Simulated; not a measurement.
# S6P2Tl2, a composed functional: a self-consistent calculation at fixed positions

Program: an electronic-structure code (development build), plane waves with its own PAW datasets. The cell is disordered. It was generated, and needn't be a real material.

## Input

Lengths are in Å, energies in eV and positions fractional. Keys for the starting density, mixing and convergence are left out.

```yaml
crystal:
  lattice:
    - [5.022206, -0.743073, 0.973806]
    - [0.615187, 7.437765, 1.075782]
    - [-0.987105, -0.2248, 6.424484]
  atoms:
    - { symbol: S, position: [0.652306, 0.59883, 0.184572] }
    - { symbol: S, position: [0.001595, 0.610104, 0.50739] }
    - { symbol: P, position: [0.088683, 0.303421, 0.242288] }
    - { symbol: P, position: [0.166899, 0.746939, 0.099533] }
    - { symbol: Tl, position: [0.568051, 0.263947, 0.505891] }
    - { symbol: Tl, position: [0.042826, 0.021343, 0.729133] }
    - { symbol: S, position: [0.547525, 0.757402, 0.696843] }
    - { symbol: S, position: [0.795204, 0.927686, 0.32893] }
    - { symbol: S, position: [0.527097, 0.051759, 0.984693] }
    - { symbol: S, position: [0.847808, 0.397535, 0.873686] }
kpoints:
  mp_grid: { grid: [4, 3, 3], shift: [0.0, 0.0, 0.0] }
magnetization:
  spin_polarized: false
scf:
  occupations: { method: cold, width: 0.0975 }
  lower_state_search: "off"
hamiltonian:
  pseudopotentials: { kind: paw }
  xc: { exchange: r2scan, correlation: pbesol }
basis:
  ecutwfc: 500
```

## Result

- Free energy: -29910.1818 eV per cell, -2991.0182 eV per atom (its zero depends on the PAW datasets)
- Energy extrapolated to zero smearing: -29910.1807 eV per cell
- Valence electrons: 72
- k-points at the start of the run: 19
- Spin: not polarised

Electrons near each atom are the smooth valence density's integral over a sphere (radii in Å: S 1.32, P 1.39, Tl 1.40). The spheres may overlap, only waves up to 11 Å⁻¹ are summed, and the values aren't ionic charges.

| Atom | Electrons |
|---|---|
| S 1 | 4.92 |
| S 2 | 4.89 |
| P 3 | 3.80 |
| P 4 | 3.76 |
| Tl 5 | 11.14 |
| Tl 6 | 11.14 |
| S 7 | 4.91 |
| S 8 | 4.92 |
| S 9 | 4.94 |
| S 10 | 4.93 |

Long-wave Fourier components of the smooth valence density, as the integral over the cell of the density times exp(-iG·r), in electrons:

| h k l | d, Å | Re | Im |
|---|---|---|---|
| 0 1 0 | 7.501 | 6.35 | -3.65 |
| 0 0 1 | 6.468 | -7.57 | 5.25 |
| 1 0 0 | 5.160 | 2.04 | 10.4 |
| 0 1 1 | 5.149 | 3.41 | 14.0 |
| 0 1 -1 | 4.681 | -1.00 | -3.29 |
| 1 -1 0 | 4.333 | 0.79 | -7.32 |
| 1 1 0 | 4.174 | 4.79 | 0.75 |
| 1 0 1 | 4.130 | 4.11 | 0.79 |
| 1 0 -1 | 3.944 | 0.00 | -7.33 |
| 0 2 0 | 3.750 | -0.34 | -1.72 |
| 1 1 1 | 3.663 | 3.81 | -3.19 |
| 1 -1 -1 | 3.627 | -4.77 | 3.35 |
| 1 -1 1 | 3.574 | -0.92 | 7.00 |
| 0 2 1 | 3.389 | 8.53 | 5.09 |

This state isn't known to be the ground state.
